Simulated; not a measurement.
# Lu2Se2, PBE with spin-orbit coupling: a self-consistent calculation at fixed positions

Program: an electronic-structure code (development build), plane waves with its own PAW datasets. The cell is a crystal's, with a point defect. It was generated, and needn't be a real material.

## Input

Lengths are in Å, energies in eV and positions fractional. Keys for the starting density, mixing and convergence are left out.

```yaml
crystal:
  lattice:
    - [-5.972252, 3.083536, 3.062911]
    - [2.852033, -0.100555, 2.89528]
    - [2.859868, 2.93941, -0.10839]
  atoms:
    - { symbol: Lu, position: [0.992024, 0.981249, 0.021232] }
    - { symbol: Se, position: [0.505338, 0.499722, 0.511481] }
    - { symbol: Lu, position: [0.244536, 0.764463, 0.73184] }
    - { symbol: Se, position: [0.733951, 0.253224, 0.23494] }
kpoints:
  mp_grid: { grid: [3, 5, 5], shift: [0.0, 0.0, 0.5] }
magnetization:
  noncollinear: true
  spin_orbit: true
scf:
  occupations: { method: fermi_dirac }
hamiltonian:
  pseudopotentials: { kind: paw_fr }
  xc: pbe
basis:
  ecutwfc: 420
```

## Result

- Free energy: -40437.6525 eV per cell, -10109.4131 eV per atom (its zero depends on the PAW datasets)
- Energy extrapolated to zero smearing: -40437.5547 eV per cell
- Valence electrons: 82
- k-points at the start of the run: 38
- Spin: spinor wavefunctions, with every site's spin moment under 0.01 μB

Electrons near each atom are the smooth valence density's integral over a sphere (radii in Å: Lu 1.40, Se 1.40). The spheres may overlap, only waves up to 11 Å⁻¹ are summed, and the values aren't ionic charges.

| Atom | Electrons |
|---|---|
| Lu 1 | 22.92 |
| Se 2 | 14.88 |
| Lu 3 | 22.91 |
| Se 4 | 14.89 |

Long-wave Fourier components of the smooth valence density, as its integral over the cell times exp(-iG·r), in electrons:

| h k l | d, Å | Re | Im |
|---|---|---|---|
| 1 0 0 | 6.979 | 7.42 | -6.56 |
| 0 0 1 | 3.603 | 5.57 | 5.00 |
| 0 1 0 | 3.563 | 8.02 | 8.81 |
| 2 0 0 | 3.490 | 0.15 | -2.41 |
| 1 0 -1 | 3.454 | -0.26 | 5.30 |
| 1 -1 -1 | 3.441 | 6.66 | 7.36 |
| 1 -1 0 | 3.440 | 0.18 | -5.39 |
| 0 1 1 | 3.288 | 0.01 | -2.35 |
| 1 0 1 | 2.998 | 55.5 | 2.07 |
| 1 1 0 | 2.961 | 55.2 | 2.40 |
| 2 -1 -1 | 2.917 | 54.7 | 4.09 |
| 2 -1 0 | 2.760 | 5.66 | 6.41 |
| 2 0 -1 | 2.756 | 7.35 | 9.71 |
| 1 1 1 | 2.658 | 6.76 | 7.60 |

This state isn't known to be the ground state.
